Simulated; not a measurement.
# Zr3GeF8, a composed functional: a self-consistent calculation at fixed positions

Program: an electronic-structure code (development build), plane waves with its own PAW datasets. The cell is a known structure type with other elements put in, then strained and with its atoms displaced. It was generated, and needn't be a real material.

## Input

Lengths are in Å, energies in eV and positions fractional. Keys for the starting density, mixing and convergence are left out.

```yaml
crystal:
  lattice:
    - [-0.088041, 5.310422, 0.075906]
    - [5.302223, -0.088041, 0.011382]
    - [2.595207, 2.531933, -5.45126]
  atoms:
    - { symbol: Zr, position: [0.505386, 0.559792, 0.978778] }
    - { symbol: Zr, position: [0.72787, 0.290745, 0.481581] }
    - { symbol: Zr, position: [0.213476, 0.728183, 0.536393] }
    - { symbol: Ge, position: [0.040439, 0.951915, 0.966191] }
    - { symbol: F, position: [0.518505, 0.56951, 0.330375] }
    - { symbol: F, position: [0.43765, 0.856296, 0.700992] }
    - { symbol: F, position: [0.104829, 0.122438, 0.322076] }
    - { symbol: F, position: [0.872066, 0.451755, 0.640387] }
    - { symbol: F, position: [0.294459, 0.303057, 0.833936] }
    - { symbol: F, position: [0.67084, 0.099101, 0.199968] }
    - { symbol: F, position: [0.867051, 0.882097, 0.835417] }
    - { symbol: F, position: [0.116645, 0.683582, 0.178677] }
kpoints:
  mp_grid: { grid: [4, 4, 4], shift: [0.0, 0.5, 0.0] }
magnetization:
  spin_polarized: false
scf:
  occupations: { method: fermi_dirac, width: 0.0965 }
  lower_state_search: "off"
hamiltonian:
  pseudopotentials: { kind: paw }
  xc:
    exchange: { pbe: { weight: 1.0, kappa: 0.738, mu: 0.1031 } }
    correlation: { pbe: { weight: 1.0, beta: 0.064 } }
basis:
  ecutwfc: 420
```

## Result

- Free energy: -22933.8725 eV per cell, -1911.1560 eV per atom (its zero depends on the PAW datasets)
- Energy extrapolated to zero smearing: -22933.7106 eV per cell
- Valence electrons: 106
- k-points at the start of the run: 32
- Spin: not polarised

Electrons near each atom are the smooth valence density's integral over a sphere (radii in Å: Zr 1.40, Ge 1.40, F 0.96). The spheres may overlap, only waves up to 11 Å⁻¹ are summed, and the values aren't ionic charges.

| Atom | Electrons |
|---|---|
| Zr 1 | 10.13 |
| Zr 2 | 10.36 |
| Zr 3 | 10.26 |
| Ge 4 | 14.84 |
| F 5 | 6.77 |
| F 6 | 6.79 |
| F 7 | 6.68 |
| F 8 | 6.84 |
| F 9 | 6.71 |
| F 10 | 6.63 |
| F 11 | 6.94 |
| F 12 | 6.81 |

Long-wave Fourier components of the smooth valence density, as its integral over the cell times exp(-iG·r), in electrons:

| h k l | d, Å | Re | Im |
|---|---|---|---|
| 0 0 1 | 5.493 | 2.22 | 3.58 |
| 1 0 0 | 4.833 | 4.81 | -3.58 |
| 0 1 0 | 4.783 | 1.65 | 8.41 |
| 0 1 1 | 4.764 | 5.57 | 8.10 |
| 1 0 1 | 4.725 | 6.22 | -2.98 |
| 1 -1 0 | 3.814 | 3.97 | -3.07 |
| 1 1 1 | 3.689 | 4.76 | 2.44 |
| 1 -1 -1 | 3.158 | 25.3 | -2.67 |
| 1 -1 1 | 3.108 | 28.6 | 2.60 |
| 1 1 0 | 3.096 | 26.4 | 0.18 |
| 1 0 -1 | 3.055 | 3.08 | -4.88 |
| 1 1 2 | 3.030 | 24.3 | 4.04 |
| 0 1 -1 | 3.020 | 14.6 | 4.91 |
| 0 1 2 | 3.006 | 3.27 | 7.98 |

This state isn't known to be the ground state.
